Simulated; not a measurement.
# O2La2S, PBE: a self-consistent calculation at fixed positions

Program: an electronic-structure code (development build), plane waves with its own PAW datasets. The cell is strained, with displaced atoms. It was generated, and needn't be a real material.

## Input

Lengths are in Å, energies in eV and positions fractional. Keys for the starting density, mixing and convergence are left out.

```yaml
crystal:
  lattice:
    - [4.075917, 0.005501, -0.009627]
    - [-2.033194, 3.536267, 0.005174]
    - [-0.016498, 0.000714, 7.021731]
  atoms:
    - { symbol: O, position: [0.664028, 0.34524, 0.624433] }
    - { symbol: O, position: [0.330308, 0.664957, 0.373485] }
    - { symbol: La, position: [0.672341, 0.347479, 0.285227] }
    - { symbol: La, position: [0.324714, 0.655977, 0.728463] }
    - { symbol: S, position: [0.98804, 0.992613, 0.997282] }
kpoints:
  mp_grid: { grid: [5, 5, 3], shift: [0.5, 0.5, 0.5] }
magnetization:
  spin_polarized: false
scf:
  occupations: { method: fermi_dirac }
  lower_state_search: "off"
hamiltonian:
  pseudopotentials: { kind: paw }
  xc: pbe
basis:
  ecutwfc: 420
```

## Result

- Free energy: -14547.9291 eV per cell, -2909.5858 eV per atom (its zero depends on the PAW datasets)
- Energy extrapolated to zero smearing: -14547.9291 eV per cell
- Valence electrons: 40
- k-points at the start of the run: 38
- Spin: not polarised

Electrons near each atom are the smooth valence density's integral over a sphere (radii in Å: O 0.95, La 1.40, S 1.32). The spheres may overlap, only waves up to 11 Å⁻¹ are summed, and the values aren't ionic charges.

| Atom | Electrons |
|---|---|
| O 1 | 5.66 |
| O 2 | 5.66 |
| La 3 | 8.23 |
| La 4 | 8.20 |
| S 5 | 5.39 |

Long-wave Fourier components of the smooth valence density, as the integral over the cell of the density times exp(-iG·r), in electrons:

| h k l | d, Å | Re | Im |
|---|---|---|---|
| 0 0 1 | 7.022 | -5.98 | 0.17 |
| 0 1 0 | 3.539 | -7.85 | 0.40 |
| 1 0 0 | 3.536 | -6.39 | 0.13 |
| 1 -1 0 | 3.528 | -6.12 | -0.24 |
| 0 0 2 | 3.511 | -6.17 | 0.95 |
| 1 0 -1 | 3.163 | 5.19 | -0.09 |
| 0 1 1 | 3.161 | 6.00 | 0.30 |
| 0 1 -1 | 3.160 | 8.95 | 0.41 |
| 1 -1 -1 | 3.158 | 8.49 | 0.43 |
| 1 0 1 | 3.153 | 8.86 | -0.06 |
| 1 -1 1 | 3.147 | 5.13 | 0.81 |
| 1 0 -2 | 2.496 | -0.85 | 0.43 |
| 1 -1 -2 | 2.494 | 9.51 | 0.32 |
| 0 1 2 | 2.493 | -0.25 | -0.17 |

This state isn't known to be the ground state.
